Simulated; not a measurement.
# MoCaO6, PBE with spin-orbit coupling: a self-consistent calculation at fixed positions

Program: an electronic-structure code (development build), plane waves with its own PAW datasets. The cell is a known structure type with other elements put in, at an estimated volume. It was generated, and needn't be a real material.

## Input

Lengths are in Å, energies in eV and positions fractional. Keys for the starting density, mixing and convergence are left out.

```yaml
crystal:
  lattice:
    - [2.435497, 4.218402, 0.0]
    - [-2.435497, 4.218402, 0.0]
    - [0.0, -2.812268, 4.306548]
  atoms:
    - { symbol: Mo, position: [0.0, 0.0, 0.0], spin: 2, spin_axis: [0.0, -0.54677, 0.83729] }
    - { symbol: Ca, position: [0.5, 0.5, 0.5] }
    - { symbol: O, position: [0.22, 0.63, 0.775] }
    - { symbol: O, position: [0.925, 0.22, 0.775] }
    - { symbol: O, position: [0.63, 0.925, 0.775] }
    - { symbol: O, position: [0.78, 0.37, 0.225] }
    - { symbol: O, position: [0.075, 0.78, 0.225] }
    - { symbol: O, position: [0.37, 0.075, 0.225] }
kpoints:
  mp_grid: { grid: [5, 5, 4], shift: [0.5, 0.5, 0.0] }
magnetization:
  noncollinear: true
  spin_orbit: true
scf:
  occupations: { method: fermi_dirac }
hamiltonian:
  pseudopotentials: { kind: paw_fr }
  xc: pbe
basis:
  ecutwfc: 420
```

## Result

- Free energy: -10167.7508 eV per cell, -1270.9688 eV per atom (its zero depends on the PAW datasets)
- Energy extrapolated to zero smearing: -10167.6744 eV per cell
- Valence electrons: 60
- k-points at the start of the run: 51
- Spin: spinor wavefunctions
- Total spin moment of the cell: about (0.0, -2.2, 3.3) μB

Electrons near each atom are the smooth valence density's integral over a sphere (radii in Å: Mo 1.40, Ca 1.40, O 0.95). The spheres may overlap, only waves up to 11 Å⁻¹ are summed, and the values aren't ionic charges. The spin moments are the program's own, under a smooth weight round each atom that overlaps its neighbours', so an atom can show some of a neighbour's spin and they needn't add up to the total.

| Atom | Electrons | Spin moment (x, y, z), μB |
|---|---|---|
| Mo 1 | 16.48 | 0.00, -0.11, 0.17 |
| Ca 2 | 9.33 | 0.00, -0.07, 0.10 |
| O 3 | 5.72 | 0.00, -0.35, 0.53 |
| O 4 | 5.72 | 0.00, -0.35, 0.53 |
| O 5 | 5.72 | 0.00, -0.35, 0.53 |
| O 6 | 5.72 | 0.00, -0.35, 0.53 |
| O 7 | 5.72 | 0.00, -0.35, 0.53 |
| O 8 | 5.72 | 0.00, -0.35, 0.53 |

Long-wave Fourier components of the smooth valence density, as its integral over the cell times exp(-iG·r), in electrons:

| h k l | d, Å | Re | Im |
|---|---|---|---|
| 0 0 1 | 4.306 | 7.54 | 0.00 |
| 0 1 0 | 4.010 | 6.54 | 0.00 |
| 1 0 0 | 4.010 | 6.54 | 0.00 |
| 1 1 -1 | 4.010 | 6.54 | 0.00 |
| 0 1 -1 | 3.532 | 17.6 | 0.00 |
| 1 0 -1 | 3.532 | 17.6 | 0.00 |
| 1 1 0 | 3.532 | 17.6 | 0.00 |
| 0 1 1 | 2.564 | 10.3 | 0.00 |
| 1 0 1 | 2.564 | 10.3 | 0.00 |
| 1 1 -2 | 2.564 | 10.3 | 0.00 |
| 1 -1 0 | 2.436 | 0.12 | 0.00 |
| 1 2 -1 | 2.436 | 0.12 | 0.00 |
| 2 1 -1 | 2.436 | 0.12 | 0.00 |
| 0 1 -2 | 2.203 | -1.11 | 0.00 |

This state isn't known to be the ground state.
